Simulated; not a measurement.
# NYCa3, a composed functional: a self-consistent calculation at fixed positions

Program: an electronic-structure code (development build), plane waves with its own PAW datasets. The cell is a known structure type with other elements put in, then strained and with its atoms displaced. It was generated, and needn't be a real material.

## Input

Lengths are in Å, energies in eV and positions fractional. Keys for the starting density, mixing and convergence are left out.

```yaml
crystal:
  lattice:
    - [4.787375, -0.033248, -0.028338]
    - [-0.033248, 4.914004, 0.028696]
    - [-0.028338, 0.028696, 4.806061]
  atoms:
    - { symbol: "N", position: [0.473344, 0.48933, 0.519799] }
    - { symbol: "Y", position: [0.976125, 0.014163, 0.980322] }
    - { symbol: Ca, position: [0.984873, 0.478162, 0.496055] }
    - { symbol: Ca, position: [0.480918, 0.992152, 0.480403] }
    - { symbol: Ca, position: [0.479455, 0.50996, 0.981207] }
kpoints:
  mp_grid: { grid: [4, 4, 4], shift: [0.0, 0.0, 0.5] }
magnetization:
  spin_polarized: false
scf:
  occupations: { method: fermi_dirac }
  lower_state_search: "off"
hamiltonian:
  pseudopotentials: { kind: paw }
  xc: { exchange: rpbe, correlation: lda }
basis:
  ecutwfc: 420
```

## Result

- Free energy: -9818.2480 eV per cell, -1963.6496 eV per atom (its zero depends on the PAW datasets)
- Energy extrapolated to zero smearing: -9818.1936 eV per cell
- Valence electrons: 46
- k-points at the start of the run: 32
- Spin: not polarised

Electrons near each atom are the smooth valence density's integral over a sphere (radii in Å: N 1.02, Y 1.40, Ca 1.40). The spheres may overlap, only waves up to 11 Å⁻¹ are summed, and the values aren't ionic charges.

| Atom | Electrons |
|---|---|
| N 1 | 4.82 |
| Y 2 | 8.97 |
| Ca 3 | 8.68 |
| Ca 4 | 8.64 |
| Ca 5 | 8.71 |

Long-wave Fourier components of the smooth valence density, as its integral over the cell times exp(-iG·r), in electrons:

| h k l | d, Å | Re | Im |
|---|---|---|---|
| 0 1 0 | 4.913 | -4.27 | -1.19 |
| 0 0 1 | 4.806 | -4.31 | 1.31 |
| 1 0 0 | 4.787 | -4.25 | -0.76 |
| 0 1 1 | 3.456 | 3.69 | -0.46 |
| 1 -1 0 | 3.452 | 3.41 | 2.82 |
| 0 1 -1 | 3.416 | 3.52 | 1.80 |
| 1 0 -1 | 3.411 | 3.45 | 0.80 |
| 1 1 0 | 3.406 | 3.77 | -0.76 |
| 1 0 1 | 3.372 | 3.41 | 0.95 |
| 1 -1 -1 | 2.826 | 17.4 | -0.46 |
| 1 -1 1 | 2.782 | 16.4 | 4.29 |
| 1 1 -1 | 2.779 | 17.2 | -0.45 |
| 1 1 1 | 2.778 | 16.5 | 4.30 |
| 0 2 0 | 2.457 | 21.2 | 0.82 |

This state isn't known to be the ground state.
